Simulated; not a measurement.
# H8O6, r2SCAN: a self-consistent calculation at fixed positions

Program: an electronic-structure code (development build), plane waves with its own PAW datasets. The cell is a known structure type with other elements put in, then strained and with its atoms displaced. It was generated, and needn't be a real material.

## Input

Lengths are in Å, energies in eV and positions fractional. Keys for the starting density, mixing and convergence are left out.

```yaml
crystal:
  lattice:
    - [5.436976, 0.061622, -0.100668]
    - [-2.665122, 4.876641, 0.000901]
    - [-0.056873, -0.032247, 3.066053]
  atoms:
    - { symbol: H, position: [0.232403, 0.141417, 0.25665] }
    - { symbol: H, position: [0.090621, 0.227469, 0.753779] }
    - { symbol: H, position: [0.861312, 0.09027, 0.259023] }
    - { symbol: H, position: [0.772846, 0.863042, 0.753907] }
    - { symbol: H, position: [0.908218, 0.769391, 0.244062] }
    - { symbol: H, position: [0.139955, 0.909161, 0.752582] }
    - { symbol: H, position: [0.333338, 0.666052, 0.244539] }
    - { symbol: H, position: [0.666477, 0.332971, 0.752328] }
    - { symbol: O, position: [0.395989, 0.308177, 0.254587] }
    - { symbol: O, position: [0.087058, 0.39684, 0.752657] }
    - { symbol: O, position: [0.689301, 0.080111, 0.2432] }
    - { symbol: O, position: [0.609065, 0.692492, 0.747248] }
    - { symbol: O, position: [0.91635, 0.604629, 0.2524] }
    - { symbol: O, position: [0.313228, 0.922913, 0.753622] }
kpoints:
  mp_grid: { grid: [4, 4, 6], shift: [0.5, 0.0, 0.5] }
magnetization:
  spin_polarized: false
scf:
  occupations: { method: fermi_dirac, width: 0.0139 }
  lower_state_search: "off"
hamiltonian:
  pseudopotentials: { kind: paw }
  xc: r2scan
total_charge: 1
basis:
  ecutwfc: 500
```

## Result

- Free energy: -3518.0742 eV per cell, -251.2910 eV per atom (its zero depends on the PAW datasets)
- Energy extrapolated to zero smearing: -3518.0718 eV per cell
- Valence electrons: 43
- k-points at the start of the run: 48
- Spin: not polarised

Electrons near each atom are the smooth valence density's integral over a sphere (radii in Å: H 0.66, O 0.95). The spheres may overlap, only waves up to 11 Å⁻¹ are summed, and the values aren't ionic charges.

| Atom | Electrons |
|---|---|
| H 1 | 1.16 |
| H 2 | 1.12 |
| H 3 | 1.24 |
| H 4 | 1.13 |
| H 5 | 1.15 |
| H 6 | 1.24 |
| H 7 | 0.21 |
| H 8 | 0.21 |
| O 9 | 5.55 |
| O 10 | 5.53 |
| O 11 | 5.59 |
| O 12 | 5.54 |
| O 13 | 5.54 |
| O 14 | 5.59 |

Long-wave Fourier components of the smooth valence density, as its integral over the cell times exp(-iG·r), in electrons:

| h k l | d, Å | Re | Im |
|---|---|---|---|
| 0 1 0 | 4.906 | -1.25 | -0.05 |
| 1 0 0 | 4.797 | -1.67 | 0.07 |
| 1 -1 0 | 4.710 | -1.47 | -0.12 |
| 0 0 1 | 3.064 | 0.11 | 0.00 |
| 1 1 0 | 2.829 | -9.58 | 0.18 |
| 1 -2 0 | 2.776 | -8.57 | -0.08 |
| 2 -1 0 | 2.717 | -8.89 | 0.24 |
| 1 0 -1 | 2.633 | -6.22 | 0.05 |
| 0 1 -1 | 2.622 | 6.37 | -0.08 |
| 1 -1 -1 | 2.595 | 5.73 | 0.07 |
| 0 1 1 | 2.576 | -5.81 | 0.04 |
| 1 -1 1 | 2.543 | -6.34 | 0.28 |
| 1 0 1 | 2.534 | 6.19 | 0.02 |
| 0 2 0 | 2.453 | -0.48 | -0.08 |

This state isn't known to be the ground state.
